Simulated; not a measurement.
# Cu2Eu3Zn2Si4, r2SCAN: a self-consistent calculation at fixed positions

Program: an electronic-structure code (development build), plane waves with its own PAW datasets. The cell is a known structure type with other elements put in, then strained and with its atoms displaced. It was generated, and needn't be a real material.

## Input

Lengths are in Å, energies in eV and positions fractional. Keys for the starting density, mixing and convergence are left out.

```yaml
crystal:
  lattice:
    - [4.095046, 0.036448, 0.013562]
    - [-2.015958, 3.497055, -0.018662]
    - [0.049705, -0.050281, 14.795482]
  atoms:
    - { symbol: Cu, position: [0.32169, 0.704948, 0.137073] }
    - { symbol: Cu, position: [0.667578, 0.314249, 0.874782] }
    - { symbol: Eu, position: [0.007827, 0.001796, 0.006615] }
    - { symbol: Zn, position: [0.345326, 0.655926, 0.559779] }
    - { symbol: Zn, position: [0.610889, 0.306756, 0.425962] }
    - { symbol: Eu, position: [0.005002, 0.043705, 0.281763] }
    - { symbol: Eu, position: [0.004096, 0.059991, 0.726831] }
    - { symbol: Si, position: [0.35025, 0.682122, 0.867435] }
    - { symbol: Si, position: [0.676031, 0.276184, 0.11973] }
    - { symbol: Si, position: [0.371411, 0.725903, 0.401267] }
    - { symbol: Si, position: [0.637316, 0.346691, 0.61215] }
kpoints:
  mp_grid: { grid: [5, 5, 2], shift: [0.5, 0.0, 0.5] }
magnetization:
  spin_polarized: false
scf:
  occupations: { method: fermi_dirac, width: 0.0743 }
hamiltonian:
  pseudopotentials: { kind: paw }
  xc: r2scan
basis:
  ecutwfc: 500
```

## Result

- Free energy: -48791.6138 eV per cell, -4435.6013 eV per atom (its zero depends on the PAW datasets)
- Energy extrapolated to zero smearing: -48791.5430 eV per cell
- Valence electrons: 129
- k-points at the start of the run: 25
- Spin: not polarised

Electrons near each atom are the smooth valence density's integral over a sphere (radii in Å: Cu 1.40, Eu 1.40, Zn 1.40, Si 1.40). The spheres may overlap, only waves up to 11 Å⁻¹ are summed, and the values aren't ionic charges.

| Atom | Electrons |
|---|---|
| Cu 1 | 18.92 |
| Cu 2 | 18.82 |
| Eu 3 | 14.77 |
| Zn 4 | 11.52 |
| Zn 5 | 11.65 |
| Eu 6 | 14.72 |
| Eu 7 | 14.72 |
| Si 8 | 3.50 |
| Si 9 | 3.78 |
| Si 10 | 3.76 |
| Si 11 | 3.47 |

Long-wave Fourier components of the smooth valence density, as its integral over the cell times exp(-iG·r), in electrons:

| h k l | d, Å | Re | Im |
|---|---|---|---|
| 0 0 1 | 14.795 | 14.1 | -1.97 |
| 0 0 2 | 7.397 | 0.27 | 1.67 |
| 0 0 3 | 4.932 | -8.16 | -1.34 |
| 0 0 4 | 3.699 | -11.3 | 0.43 |
| 1 0 0 | 3.566 | 2.13 | -3.18 |
| 0 1 0 | 3.515 | 10.7 | -7.30 |
| 1 -1 0 | 3.511 | 0.62 | 4.10 |
| 1 0 1 | 3.469 | -5.59 | 2.33 |
| 1 0 -1 | 3.465 | 23.1 | 1.68 |
| 0 1 -1 | 3.425 | -7.53 | 3.71 |
| 1 -1 1 | 3.423 | 7.03 | -1.07 |
| 0 1 1 | 3.414 | 23.2 | -2.20 |
| 1 -1 -1 | 3.409 | -10.1 | -5.37 |
| 1 0 2 | 3.215 | -47.6 | -2.87 |

This state isn't known to be the ground state.
